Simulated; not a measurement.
# Os2Br4, r2SCAN: a self-consistent calculation at fixed positions

Program: an electronic-structure code (development build), plane waves with its own PAW datasets. The cell is a known structure type with other elements put in, at an estimated volume. It was generated, and needn't be a real material.

## Input

Lengths are in Å, energies in eV and positions fractional. Keys for the starting density, mixing and convergence are left out.

```yaml
crystal:
  lattice:
    - [6.16071919, 0.0, 0.0]
    - [0.0, 6.16071919, 0.0]
    - [0.0, 0.0, 4.35862353]
  atoms:
    - { symbol: Os, position: [0.0, 0.0, 0.0] }
    - { symbol: Os, position: [0.5, 0.5, 0.5] }
    - { symbol: Br, position: [0.3081, 0.3081, 0.0] }
    - { symbol: Br, position: [0.1919, 0.8081, 0.5] }
    - { symbol: Br, position: [0.6919, 0.6919, 0.0] }
    - { symbol: Br, position: [0.8081, 0.1919, 0.5] }
kpoints:
  mp_grid: { grid: [3, 3, 4], shift: [0.0, 0.0, 0.5] }
magnetization:
  spin_polarized: false
scf:
  occupations: { method: fermi_dirac, width: 0.038 }
  lower_state_search: "off"
hamiltonian:
  pseudopotentials: { kind: paw }
  xc: r2scan
basis:
  ecutwfc: 500
```

## Result

- Free energy: -33962.9708 eV per cell, -5660.4951 eV per atom (its zero depends on the PAW datasets)
- Energy extrapolated to zero smearing: -33962.9661 eV per cell
- Valence electrons: 60
- k-points at the start of the run: 6
- Spin: not polarised

Electrons near each atom are the smooth valence density's integral over a sphere (radii in Å: Os 1.40, Br 1.40). The spheres may overlap, only waves up to 11 Å⁻¹ are summed, and the values aren't ionic charges.

| Atom | Electrons |
|---|---|
| Os 1 | 14.37 |
| Os 2 | 14.37 |
| Br 3 | 6.07 |
| Br 4 | 6.07 |
| Br 5 | 6.07 |
| Br 6 | 6.07 |

Long-wave Fourier components of the smooth valence density, as its integral over the cell times exp(-iG·r), in electrons:

| h k l | d, Å | Re | Im |
|---|---|---|---|
| 1 1 0 | 4.356 | 26.0 | 0.00 |
| 1 -1 0 | 4.356 | 26.0 | 0.00 |
| 0 1 1 | 3.558 | 15.8 | 0.00 |
| 0 1 -1 | 3.558 | 15.8 | 0.00 |
| 1 0 1 | 3.558 | 15.8 | 0.00 |
| 1 0 -1 | 3.558 | 15.8 | 0.00 |
| 1 1 1 | 3.081 | -10.2 | 0.00 |
| 1 1 -1 | 3.081 | -10.2 | 0.00 |
| 1 -1 1 | 3.081 | 10.2 | 0.00 |
| 1 -1 -1 | 3.081 | 10.2 | 0.00 |
| 0 2 0 | 3.080 | 9.95 | 0.00 |
| 2 0 0 | 3.080 | 9.95 | 0.00 |
| 1 2 0 | 2.755 | 5.84 | 0.00 |
| 1 -2 0 | 2.755 | -5.84 | 0.00 |

This state isn't known to be the ground state.
